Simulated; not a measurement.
# Mg15S16, PBE: a self-consistent calculation at fixed positions

Program: an electronic-structure code (development build), plane waves with its own PAW datasets. The cell is a crystal's, with a point defect. It was generated, and needn't be a real material.

## Input

Lengths are in Å, energies in eV and positions fractional. Keys for the starting density, mixing and convergence are left out.

```yaml
crystal:
  lattice:
    - [-5.18851505, 5.18851505, 5.18851505]
    - [5.18851505, -5.18851505, 5.18851505]
    - [5.18851505, 5.18851505, -5.18851505]
  atoms:
    - { symbol: Mg, position: [0.0, 0.25, 0.75] }
    - { symbol: Mg, position: [0.0, 0.5, 0.5] }
    - { symbol: Mg, position: [0.0, 0.75, 0.25] }
    - { symbol: Mg, position: [0.25, 0.0, 0.75] }
    - { symbol: Mg, position: [0.25, 0.25, 0.5] }
    - { symbol: Mg, position: [0.25, 0.5, 0.25] }
    - { symbol: Mg, position: [0.25, 0.75, 0.0] }
    - { symbol: Mg, position: [0.5, 0.0, 0.5] }
    - { symbol: Mg, position: [0.5, 0.25, 0.25] }
    - { symbol: Mg, position: [0.5, 0.5, 0.0] }
    - { symbol: Mg, position: [0.5, 0.75, 0.75] }
    - { symbol: Mg, position: [0.75, 0.0, 0.25] }
    - { symbol: Mg, position: [0.75, 0.25, 0.0] }
    - { symbol: Mg, position: [0.75, 0.5, 0.75] }
    - { symbol: Mg, position: [0.75, 0.75, 0.5] }
    - { symbol: S, position: [0.5, 0.5, 0.5] }
    - { symbol: S, position: [0.5, 0.75, 0.25] }
    - { symbol: S, position: [0.5, 0.0, 0.0] }
    - { symbol: S, position: [0.5, 0.25, 0.75] }
    - { symbol: S, position: [0.75, 0.5, 0.25] }
    - { symbol: S, position: [0.75, 0.75, 0.0], spin: 0.3333 }
    - { symbol: S, position: [0.75, 0.0, 0.75], spin: 0.3333 }
    - { symbol: S, position: [0.75, 0.25, 0.5] }
    - { symbol: S, position: [0.0, 0.5, 0.0] }
    - { symbol: S, position: [0.0, 0.75, 0.75], spin: 0.3333 }
    - { symbol: S, position: [0.0, 0.0, 0.5] }
    - { symbol: S, position: [0.0, 0.25, 0.25], spin: 0.3333 }
    - { symbol: S, position: [0.25, 0.5, 0.75] }
    - { symbol: S, position: [0.25, 0.75, 0.5] }
    - { symbol: S, position: [0.25, 0.0, 0.25], spin: 0.3333 }
    - { symbol: S, position: [0.25, 0.25, 0.0], spin: 0.3333 }
kpoints:
  mp_grid: { grid: [3, 3, 3], shift: [0.0, 0.0, 0.0] }
magnetization:
  spin_polarized: true
scf:
  occupations: { method: fermi_dirac, width: 0.0101 }
hamiltonian:
  pseudopotentials: { kind: paw }
  xc: pbe
basis:
  ecutwfc: 420
```

## Result

- Free energy: -43330.6887 eV per cell, -1397.7642 eV per atom (its zero depends on the PAW datasets)
- Energy extrapolated to zero smearing: -43330.6865 eV per cell
- Valence electrons: 246
- k-points at the start of the run: 4
- Spin: collinear, with every site's spin moment under 0.01 μB

Electrons near each atom are the smooth valence density's integral over a sphere (radii in Å: Mg 1.40, S 1.32). The spheres may overlap, only waves up to 11 Å⁻¹ are summed, and the values aren't ionic charges.

| Atom | Electrons |
|---|---|
| Mg 1 | 8.97 |
| Mg 2 | 9.00 |
| Mg 3 | 8.97 |
| Mg 4 | 8.97 |
| Mg 5 | 8.97 |
| Mg 6 | 8.97 |
| Mg 7 | 8.97 |
| Mg 8 | 9.00 |
| Mg 9 | 8.97 |
| Mg 10 | 9.00 |
| Mg 11 | 8.97 |
| Mg 12 | 8.97 |
| Mg 13 | 8.97 |
| Mg 14 | 8.97 |
| Mg 15 | 8.97 |
| S 16 | 5.47 |
| S 17 | 5.47 |
| S 18 | 5.47 |
| S 19 | 5.47 |
| S 20 | 5.47 |
| S 21 | 5.37 |
| S 22 | 5.37 |
| S 23 | 5.47 |
| S 24 | 5.47 |
| S 25 | 5.37 |
| S 26 | 5.47 |
| S 27 | 5.37 |
| S 28 | 5.47 |
| S 29 | 5.47 |
| S 30 | 5.37 |
| S 31 | 5.37 |

Long-wave Fourier components of the smooth valence density, as its integral over the cell times exp(-iG·r), in electrons:

| h k l | d, Å | Re | Im |
|---|---|---|---|
| 0 0 1 | 7.338 | -9.07 | 0.00 |
| 0 1 0 | 7.338 | -9.07 | 0.00 |
| 0 1 -1 | 7.338 | -9.07 | 0.00 |
| 1 0 0 | 7.338 | -9.07 | 0.00 |
| 1 0 -1 | 7.338 | -9.07 | 0.00 |
| 1 -1 0 | 7.338 | -9.07 | 0.00 |
| 1 1 -1 | 5.189 | -8.37 | 0.00 |
| 1 -1 1 | 5.189 | -8.37 | 0.00 |
| 1 -1 -1 | 5.189 | -8.37 | 0.00 |
| 0 1 1 | 4.236 | -8.07 | 0.00 |
| 0 1 -2 | 4.236 | -8.07 | 0.00 |
| 0 2 -1 | 4.236 | -8.07 | 0.00 |
| 1 0 1 | 4.236 | -8.07 | 0.00 |
| 1 0 -2 | 4.236 | -8.07 | 0.00 |

This state isn't known to be the ground state.
